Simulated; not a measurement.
# CsPd4I, a composed functional: a self-consistent calculation at fixed positions

Program: an electronic-structure code (development build), plane waves with its own PAW datasets. The cell is a crystal's, with a point defect. It was generated, and needn't be a real material.

## Input

Lengths are in Å, energies in eV and positions fractional. Keys for the starting density, mixing and convergence are left out.

```yaml
crystal:
  lattice:
    - [3.089221, 5.317964, -0.01811]
    - [-3.16658, 5.362627, -0.109404]
    - [0.076286, -0.061517, 5.07989]
  atoms:
    - { symbol: Cs, position: [0.969204, 0.042454, 0.013439] }
    - { symbol: Pd, position: [0.493571, 0.526135, 0.525275] }
    - { symbol: Pd, position: [0.446839, 0.043194, 0.526075] }
    - { symbol: I, position: [0.98458, 0.495426, 0.482288] }
    - { symbol: Pd, position: [0.321465, 0.367024, 0.025992] }
    - { symbol: Pd, position: [0.687696, 0.640838, 0.007116] }
kpoints:
  mp_grid: { grid: [2, 2, 3], shift: [0, 0, 0] }
magnetization:
  spin_polarized: false
scf:
  occupations: { method: fermi_dirac }
hamiltonian:
  pseudopotentials: { kind: paw }
  xc: { preset: r2scan0, exx: 0.059 }
total_charge: -2
basis:
  ecutwfc: 500
```

## Result

The hybrid ran on the mesh above. Its free energy and density were then corrected to a 4×4×4 mesh, by adding the change that an r2SCAN run showed between the two meshes.

- Free energy: -41134.8051 eV per cell, -6855.8008 eV per atom (its zero depends on the PAW datasets)
- Valence electrons: 100
- k-points at the start of the run: 8
- Spin: not polarised

Electrons near each atom are the smooth valence density's integral over a sphere (radii in Å: Cs 1.40, Pd 1.40, I 1.40). The spheres may overlap, only waves up to 11 Å⁻¹ are summed, and the values aren't ionic charges.

| Atom | Electrons |
|---|---|
| Cs 1 | 6.78 |
| Pd 2 | 17.21 |
| Pd 3 | 17.20 |
| I 4 | 15.16 |
| Pd 5 | 17.22 |
| Pd 6 | 17.24 |

Long-wave Fourier components of the smooth valence density, as its integral over the cell times exp(-iG·r), in electrons:

| h k l | d, Å | Re | Im |
|---|---|---|---|
| 0 1 0 | 5.429 | -29.1 | -3.17 |
| 1 0 0 | 5.364 | -23.4 | -2.91 |
| 1 1 0 | 5.339 | -21.3 | -4.43 |
| 0 0 1 | 5.077 | -7.62 | -0.26 |
| 0 1 -1 | 3.780 | -0.29 | -1.68 |
| 1 1 -1 | 3.724 | 2.78 | 2.14 |
| 1 0 1 | 3.712 | 7.00 | 0.36 |
| 1 0 -1 | 3.663 | 7.74 | 9.67 |
| 0 1 1 | 3.641 | -2.54 | 4.01 |
| 1 1 1 | 3.636 | 6.03 | 6.03 |
| 1 -1 0 | 3.127 | 17.4 | -3.90 |
| 1 2 0 | 3.112 | 13.0 | 4.68 |
| 2 1 0 | 3.075 | 15.9 | 1.74 |
| 0 2 0 | 2.714 | 27.4 | -9.58 |

This state isn't known to be the ground state.
